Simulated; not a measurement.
# La3Mg3Tl3, r2SCAN: a self-consistent calculation at fixed positions

Program: an electronic-structure code (development build), plane waves with its own PAW datasets. The cell matches entry 7222792 of the Crystallography Open Database, at 0.992 times its volume per atom.

## Input

Lengths are in Å, energies in eV and positions fractional. Keys for the starting density, mixing and convergence are left out.

```yaml
crystal:
  lattice:
    - [7.792173, 0.0, 0.0]
    - [-3.896087, 6.748224, 0.0]
    - [0.0, 0.0, 4.765663]
  atoms:
    - { symbol: La, position: [0.42374, 0.0, 0.0] }
    - { symbol: La, position: [0.57626, 0.57626, 0.0] }
    - { symbol: La, position: [0.0, 0.42374, 0.0] }
    - { symbol: Mg, position: [0.7552, 0.0, 0.5] }
    - { symbol: Mg, position: [0.2448, 0.2448, 0.5] }
    - { symbol: Mg, position: [0.0, 0.7552, 0.5] }
    - { symbol: Tl, position: [0.0, 0.0, 0.0] }
    - { symbol: Tl, position: [0.6667, 0.3333, 0.5] }
    - { symbol: Tl, position: [0.3333, 0.6667, 0.5] }
kpoints:
  mp_grid: { grid: [3, 3, 4], shift: [0.0, 0.0, 0.0] }
magnetization:
  spin_polarized: false
scf:
  occupations: { method: fermi_dirac }
  lower_state_search: "off"
hamiltonian:
  pseudopotentials: { kind: paw }
  xc: r2scan
basis:
  ecutwfc: 500
```

## Result

- Free energy: -58953.2993 eV per cell, -6550.3666 eV per atom (its zero depends on the PAW datasets)
- Energy extrapolated to zero smearing: -58953.2505 eV per cell
- Valence electrons: 102
- k-points at the start of the run: 12
- Spin: not polarised

Electrons near each atom are the smooth valence density's integral over a sphere (radii in Å: La 1.40, Mg 1.40, Tl 1.40). The spheres may overlap, only waves up to 11 Å⁻¹ are summed, and the values aren't ionic charges.

| Atom | Electrons |
|---|---|
| La 1 | 8.17 |
| La 2 | 8.17 |
| La 3 | 8.17 |
| Mg 4 | 8.88 |
| Mg 5 | 8.88 |
| Mg 6 | 8.88 |
| Tl 7 | 11.47 |
| Tl 8 | 11.53 |
| Tl 9 | 11.53 |

Long-wave Fourier components of the smooth valence density, as its integral over the cell times exp(-iG·r), in electrons:

| h k l | d, Å | Re | Im |
|---|---|---|---|
| 0 1 0 | 6.748 | 2.90 | 0.00 |
| 1 0 0 | 6.748 | 2.90 | 0.00 |
| 1 -1 0 | 6.748 | 2.89 | 0.00 |
| 0 0 1 | 4.766 | -14.3 | 0.00 |
| 1 1 0 | 3.896 | 12.4 | 5.28 |
| 1 -2 0 | 3.896 | 12.4 | 5.28 |
| 2 -1 0 | 3.896 | 12.4 | -5.28 |
| 0 1 1 | 3.893 | 4.83 | 0.00 |
| 0 1 -1 | 3.893 | 4.83 | 0.00 |
| 1 0 1 | 3.893 | 4.83 | 0.00 |
| 1 0 -1 | 3.893 | 4.83 | 0.00 |
| 1 -1 1 | 3.893 | 4.84 | 0.00 |
| 1 -1 -1 | 3.893 | 4.84 | 0.00 |
| 0 2 0 | 3.374 | 2.64 | 0.00 |

This state isn't known to be the ground state.
